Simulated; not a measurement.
# In2Sb4S8Cl2, PBE: a self-consistent calculation at fixed positions

Program: an electronic-structure code (development build), plane waves with its own PAW datasets. The cell is a slab in vacuum. It was generated, and needn't be a real material.

## Input

Lengths are in Å, energies in eV and positions fractional. Keys for the starting density, mixing and convergence are left out.

```yaml
crystal:
  lattice:
    - [10.121428, 0.0, 0.0]
    - [-0.727287, -3.812507, 0.0]
    - [0.0, 0.0, 22.198532]
  atoms:
    - { symbol: In, position: [0.818902, 0.203364, 0.082341] }
    - { symbol: In, position: [0.099799, 0.873344, 0.029251] }
    - { symbol: Sb, position: [0.529442, 0.639671, 0.177777] }
    - { symbol: Sb, position: [0.921892, 0.855313, 0.385046] }
    - { symbol: Sb, position: [0.358713, 0.007583, 0.341141] }
    - { symbol: Sb, position: [0.090368, 0.361617, 0.241844] }
    - { symbol: S, position: [0.113871, 0.413561, 0.348499] }
    - { symbol: S, position: [0.286032, 0.074194, 0.220732] }
    - { symbol: S, position: [0.51629, 0.649536, 0.291337] }
    - { symbol: S, position: [0.876979, 0.779863, 0.277401] }
    - { symbol: S, position: [0.672243, 0.128727, 0.176665] }
    - { symbol: S, position: [0.747551, 0.220843, 0.387563] }
    - { symbol: Cl, position: [0.664269, 0.614921, 0.039339] }
    - { symbol: Cl, position: [0.242674, 0.425334, 0.07124] }
    - { symbol: S, position: [0.489326, 0.668937, 0.443559] }
    - { symbol: S, position: [0.9604, 0.832768, 0.115719] }
kpoints:
  mp_grid: { grid: [2, 5, 1], shift: [0.0, 0.5, 0.0] }
magnetization:
  spin_polarized: false
scf:
  occupations: { method: fermi_dirac }
  lower_state_search: "off"
hamiltonian:
  pseudopotentials: { kind: paw }
  xc: pbe
basis:
  ecutwfc: 420
```

## Result

- Free energy: -46509.3890 eV per cell, -2906.8368 eV per atom (its zero depends on the PAW datasets)
- Energy extrapolated to zero smearing: -46509.2233 eV per cell
- Valence electrons: 148
- k-points at the start of the run: 6
- Spin: not polarised

Electrons near each atom are the smooth valence density's integral over a sphere (radii in Å: In 1.40, Sb 1.40, S 1.32, Cl 1.28). The spheres may overlap, only waves up to 11 Å⁻¹ are summed, and the values aren't ionic charges.

| Atom | Electrons |
|---|---|
| In 1 | 11.44 |
| In 2 | 11.48 |
| Sb 3 | 13.19 |
| Sb 4 | 13.02 |
| Sb 5 | 12.76 |
| Sb 6 | 12.96 |
| S 7 | 5.33 |
| S 8 | 5.24 |
| S 9 | 5.24 |
| S 10 | 5.19 |
| S 11 | 5.56 |
| S 12 | 5.12 |
| Cl 13 | 6.17 |
| Cl 14 | 6.21 |
| S 15 | 4.85 |
| S 16 | 5.43 |

Long-wave Fourier components of the smooth valence density, as its integral over the cell times exp(-iG·r), in electrons:

| h k l | d, Å | Re | Im |
|---|---|---|---|
| 0 0 1 | 22.198 | 16.9 | -101 |
| 0 0 2 | 11.099 | -14.1 | -1.75 |
| 1 0 0 | 9.942 | 11.9 | 0.54 |
| 1 0 1 | 9.074 | 4.97 | -0.56 |
| 1 0 -1 | 9.074 | 9.80 | 7.06 |
| 1 0 2 | 7.406 | 17.6 | 13.6 |
| 1 0 -2 | 7.406 | 0.72 | 7.11 |
| 0 0 3 | 7.399 | 22.3 | -25.9 |
| 1 0 3 | 5.936 | 36.5 | -21.0 |
| 1 0 -3 | 5.936 | 0.93 | -1.34 |
| 0 0 4 | 5.550 | -9.95 | -15.9 |
| 2 0 0 | 4.971 | 11.2 | -0.86 |
| 2 0 1 | 4.851 | -7.01 | -33.3 |
| 2 0 -1 | 4.851 | -12.0 | -10.7 |

This state isn't known to be the ground state.
